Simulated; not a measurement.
# TbSb, PBE: a self-consistent calculation at fixed positions

Program: an electronic-structure code (development build), plane waves with its own PAW datasets. The cell matches entry 9008738 of the Crystallography Open Database, at 0.974 times its volume per atom.

## Input

Lengths are in Å, energies in eV and positions fractional. Keys for the starting density, mixing and convergence are left out.

```yaml
crystal:
  lattice:
    - [0.0, 3.063362, 3.063362]
    - [3.063362, 0.0, 3.063362]
    - [3.063362, 3.063362, 0.0]
  atoms:
    - { symbol: Tb, position: [0.0, 0.0, 0.0] }
    - { symbol: Sb, position: [0.5, 0.5, 0.5] }
kpoints:
  mp_grid: { grid: [5, 5, 5], shift: [0.0, 0.0, 0.0] }
magnetization:
  spin_polarized: false
scf:
  occupations: { method: gaussian, width: 0.0573 }
  lower_state_search: "off"
hamiltonian:
  pseudopotentials: { kind: paw }
  xc: pbe
basis:
  ecutwfc: 420
```

## Result

- Free energy: -16424.7075 eV per cell, -8212.3538 eV per atom (its zero depends on the PAW datasets)
- Energy extrapolated to zero smearing: -16424.6728 eV per cell
- Valence electrons: 34
- k-points at the start of the run: 10
- Spin: not polarised

Electrons near each atom are the smooth valence density's integral over a sphere (radii in Å: Tb 1.40, Sb 1.40). The spheres may overlap, only waves up to 11 Å⁻¹ are summed, and the values aren't ionic charges.

| Atom | Electrons |
|---|---|
| Tb 1 | 16.86 |
| Sb 2 | 13.29 |

Long-wave Fourier components of the smooth valence density, as its integral over the cell times exp(-iG·r), in electrons:

| h k l | d, Å | Re | Im |
|---|---|---|---|
| 0 0 1 | 3.537 | 2.88 | 0.00 |
| 0 1 0 | 3.537 | 2.88 | 0.00 |
| 1 0 0 | 3.537 | 2.88 | 0.00 |
| 1 1 1 | 3.537 | 2.88 | 0.00 |
| 0 1 1 | 3.063 | 20.8 | 0.00 |
| 1 0 1 | 3.063 | 20.8 | 0.00 |
| 1 1 0 | 3.063 | 20.8 | 0.00 |
| 0 1 -1 | 2.166 | 14.9 | 0.00 |
| 1 0 -1 | 2.166 | 14.9 | 0.00 |
| 1 1 2 | 2.166 | 14.9 | 0.00 |
| 1 2 1 | 2.166 | 14.9 | 0.00 |
| 1 -1 0 | 2.166 | 14.9 | 0.00 |
| 2 1 1 | 2.166 | 14.9 | 0.00 |
| 0 1 2 | 1.847 | 1.68 | 0.00 |

A later search on this cell and these settings reached a state 27 meV per atom lower, so the state above isn't the ground state.
